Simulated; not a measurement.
# Cr2Nd2O6, PBE +U: a self-consistent calculation at fixed positions

Program: an electronic-structure code (development build), plane waves with its own PAW datasets. The cell is a known structure type with other elements put in, at an estimated volume. It was generated, and needn't be a real material.

## Input

Lengths are in Å, energies in eV and positions fractional. Keys for the starting density, mixing and convergence are left out.

```yaml
crystal:
  lattice:
    - [3.92368783, 0.0, 0.0]
    - [0.0, 3.92368783, 0.0]
    - [0.0, 0.0, 7.84737566]
  atoms:
    - { symbol: Cr, position: [0.5, 0.5, 0.25], spin: 3.0 }
    - { symbol: Cr, position: [0.5, 0.5, 0.75], spin: -3.0 }
    - { symbol: Nd, position: [0.0, 0.0, 0.0], spin: 3.0 }
    - { symbol: Nd, position: [0.0, 0.0, 0.5], spin: -3.0 }
    - { symbol: O, position: [0.5, 0.5, 0.0] }
    - { symbol: O, position: [0.5, 0.5, 0.5] }
    - { symbol: O, position: [0.0, 0.5, 0.25] }
    - { symbol: O, position: [0.0, 0.5, 0.75] }
    - { symbol: O, position: [0.5, 0.0, 0.25] }
    - { symbol: O, position: [0.5, 0.0, 0.75] }
kpoints:
  mp_grid: { grid: [5, 5, 3], shift: [0.5, 0.5, 0.0] }
magnetization:
  spin_polarized: true
scf:
  occupations: { method: cold, width: 0.2849 }
hamiltonian:
  pseudopotentials: { kind: paw }
  xc: pbe
  hubbard:
    projectors: all-electron-ortho-atomic
    sites:
      - { species: Cr, l: d, u: 4.01, j: 0.89 }
      - { species: Nd, l: f, u: 7.56, j: 0.56 }
basis:
  ecutwfc: 420
```

## Result

- Free energy: -24830.1239 eV per cell, -2483.0124 eV per atom (its zero depends on the PAW datasets)
- Energy extrapolated to zero smearing: -24830.1239 eV per cell
- Valence electrons: 92
- k-points at the start of the run: 38 (the crystal's symmetry wasn't imposed)
- Spin: collinear
- Total spin moment of the cell: about 0.0 μB

Electrons near each atom are the smooth valence density's integral over a sphere (radii in Å: Cr 1.40, Nd 1.40, O 0.95). The spheres may overlap, only waves up to 11 Å⁻¹ are summed, and the values aren't ionic charges. The spin moments are the program's own, from other spheres that don't overlap.

| Atom | Electrons | Spin moment, μB |
|---|---|---|
| Cr 1 | 14.29 | 2.31 |
| Cr 2 | 14.29 | -2.31 |
| Nd 3 | 11.23 | 2.97 |
| Nd 4 | 11.23 | -2.97 |
| O 5 | 5.72 | -0.01 |
| O 6 | 5.72 | 0.01 |
| O 7 | 5.72 | 0.03 |
| O 8 | 5.72 | -0.03 |
| O 9 | 5.72 | 0.03 |
| O 10 | 5.72 | -0.03 |

Long-wave Fourier components of the smooth valence density, as the integral over the cell of the density times exp(-iG·r), in electrons:

| h k l | d, Å | Re | Im |
|---|---|---|---|
| 0 0 2 | 3.924 | -14.7 | 0.00 |
| 0 1 0 | 3.924 | -14.7 | 0.00 |
| 1 0 0 | 3.924 | -14.7 | 0.00 |
| 0 1 2 | 2.775 | 20.6 | 0.00 |
| 0 1 -2 | 2.775 | 20.7 | 0.00 |
| 1 0 2 | 2.775 | 20.7 | 0.00 |
| 1 0 -2 | 2.775 | 20.6 | 0.00 |
| 1 1 0 | 2.775 | 20.6 | 0.00 |
| 1 -1 0 | 2.775 | 20.6 | 0.00 |
| 1 1 2 | 2.265 | 14.7 | 0.00 |
| 1 1 -2 | 2.265 | 14.7 | 0.00 |
| 1 -1 2 | 2.265 | 14.7 | 0.00 |
| 1 -1 -2 | 2.265 | 14.7 | 0.00 |
| 0 0 4 | 1.962 | 36.5 | 0.00 |

This state isn't known to be the ground state. An open f shell has many self-consistent states, and a run often ends in a higher one.
